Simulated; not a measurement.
# FK, a composed functional: a self-consistent calculation at fixed positions

Program: an electronic-structure code (development build), plane waves with its own PAW datasets. The system is an isolated atom, molecule or cluster in a periodic box.

## Input

Lengths are in Å, energies in eV and positions fractional. Keys for the starting density, mixing and convergence are left out.

```yaml
crystal:
  lattice:
    - [13.795243, 0.0, 0.0]
    - [0.0, 9.224508, 0.0]
    - [0.0, 0.0, 10.427096]
  atoms:
    - { symbol: F, position: [0.381555, 0.205822, 0.808561] }
    - { symbol: K, position: [0.186708, 0.177236, 0.845065] }
kpoints:
  mp_grid: { grid: [1, 1, 1], shift: [0.0, 0.0, 0.0] }
magnetization:
  spin_polarized: false
scf:
  occupations: { method: fermi_dirac }
  lower_state_search: "off"
hamiltonian:
  pseudopotentials: { kind: paw }
  xc:
    exchange: { pbe: { weight: 1.0, kappa: 0.452, mu: 0.1974 } }
    correlation: pbe
basis:
  ecutwfc: 420
```

## Result

- Free energy: -2331.1321 eV per cell, -1165.5661 eV per atom (its zero depends on the PAW datasets)
- Energy extrapolated to zero smearing: -2331.1320 eV per cell
- Valence electrons: 16
- k-points at the start of the run: 1
- Spin: not polarised

Electrons near each atom are the smooth valence density's integral over a sphere (radii in Å: F 0.96, K 1.40). The spheres may overlap, only waves up to 11 Å⁻¹ are summed, and the values aren't ionic charges.

| Atom | Electrons |
|---|---|
| F 1 | 6.59 |
| K 2 | 7.77 |

Long-wave Fourier components of the smooth valence density, as its integral over the cell times exp(-iG·r), in electrons:

| h k l | d, Å | Re | Im |
|---|---|---|---|
| 1 0 0 | 13.795 | -2.58 | -12.6 |
| 0 0 1 | 10.427 | 7.13 | 13.6 |
| 0 1 0 | 9.225 | 5.48 | -14.2 |
| 1 0 1 | 8.318 | 10.2 | -8.44 |
| 1 0 -1 | 8.318 | -10.9 | -3.13 |
| 1 1 0 | 7.668 | -11.3 | -1.87 |
| 1 -1 0 | 7.668 | 10.9 | -7.04 |
| 0 1 1 | 6.909 | 14.6 | -1.70 |
| 0 1 -1 | 6.909 | -9.49 | -10.9 |
| 2 0 0 | 6.898 | -4.63 | 2.00 |
| 1 1 1 | 6.178 | -3.81 | -11.4 |
| 1 1 -1 | 6.178 | -5.95 | 7.90 |
| 1 -1 1 | 6.178 | 11.6 | 6.48 |
| 1 -1 -1 | 6.178 | -1.06 | -11.6 |

This state isn't known to be the ground state.
